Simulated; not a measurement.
# Cu2Y2Ge2, PBE with spin-orbit coupling: a self-consistent calculation at fixed positions

Program: an electronic-structure code (development build), plane waves with its own PAW datasets. The cell is a known structure type with other elements put in, at an estimated volume. It was generated, and needn't be a real material.

## Input

Lengths are in Å, energies in eV and positions fractional. Keys for the starting density, mixing and convergence are left out.

```yaml
crystal:
  lattice:
    - [4.185027, 0.0, 0.0]
    - [-2.092514, 3.624343, 0.0]
    - [0.0, 0.0, 7.516297]
  atoms:
    - { symbol: Cu, position: [0.3333, 0.6667, 0.25] }
    - { symbol: Cu, position: [0.6666, 0.3333, 0.75] }
    - { symbol: "Y", position: [0.0, 0.0, 0.0] }
    - { symbol: "Y", position: [0.0, 0.0, 0.5] }
    - { symbol: Ge, position: [0.3333, 0.6667, 0.75] }
    - { symbol: Ge, position: [0.6666, 0.3333, 0.25] }
kpoints:
  mp_grid: { grid: [5, 5, 3], shift: [0.0, 0.0, 0.0] }
magnetization:
  noncollinear: true
  spin_orbit: true
scf:
  occupations: { method: fermi_dirac, width: 0.045 }
hamiltonian:
  pseudopotentials: { kind: paw_fr }
  xc: pbe
basis:
  ecutwfc: 420
```

## Result

- Free energy: -29544.2445 eV per cell, -4924.0407 eV per atom (its zero depends on the PAW datasets)
- Energy extrapolated to zero smearing: -29544.2383 eV per cell
- Valence electrons: 88
- k-points at the start of the run: 18
- Spin: spinor wavefunctions, with every site's spin moment under 0.01 μB

Electrons near each atom are the smooth valence density's integral over a sphere (radii in Å: Cu 1.40, Y 1.40, Ge 1.40). The spheres may overlap, only waves up to 11 Å⁻¹ are summed, and the values aren't ionic charges.

| Atom | Electrons |
|---|---|
| Cu 1 | 18.78 |
| Cu 2 | 18.78 |
| Y 3 | 8.89 |
| Y 4 | 8.89 |
| Ge 5 | 13.24 |
| Ge 6 | 13.24 |

Long-wave Fourier components of the smooth valence density, as the integral over the cell of the density times exp(-iG·r), in electrons:

| h k l | d, Å | Re | Im |
|---|---|---|---|
| 0 0 2 | 3.758 | -40.4 | 0.00 |
| 0 1 0 | 3.624 | -13.8 | 0.00 |
| 1 -1 0 | 3.624 | -13.8 | -0.01 |
| 1 0 0 | 3.624 | -13.8 | -0.01 |
| 0 1 1 | 3.265 | 8.51 | 0.00 |
| 0 1 -1 | 3.265 | -8.51 | 0.00 |
| 1 0 1 | 3.265 | -8.50 | 0.00 |
| 1 0 -1 | 3.265 | 8.50 | 0.00 |
| 1 -1 1 | 3.265 | 8.50 | 0.00 |
| 1 -1 -1 | 3.265 | -8.50 | 0.00 |
| 0 1 2 | 2.609 | 31.2 | 0.00 |
| 0 1 -2 | 2.609 | 31.2 | 0.00 |
| 1 0 2 | 2.609 | 31.2 | 0.01 |
| 1 0 -2 | 2.609 | 31.2 | 0.01 |

This state isn't known to be the ground state.
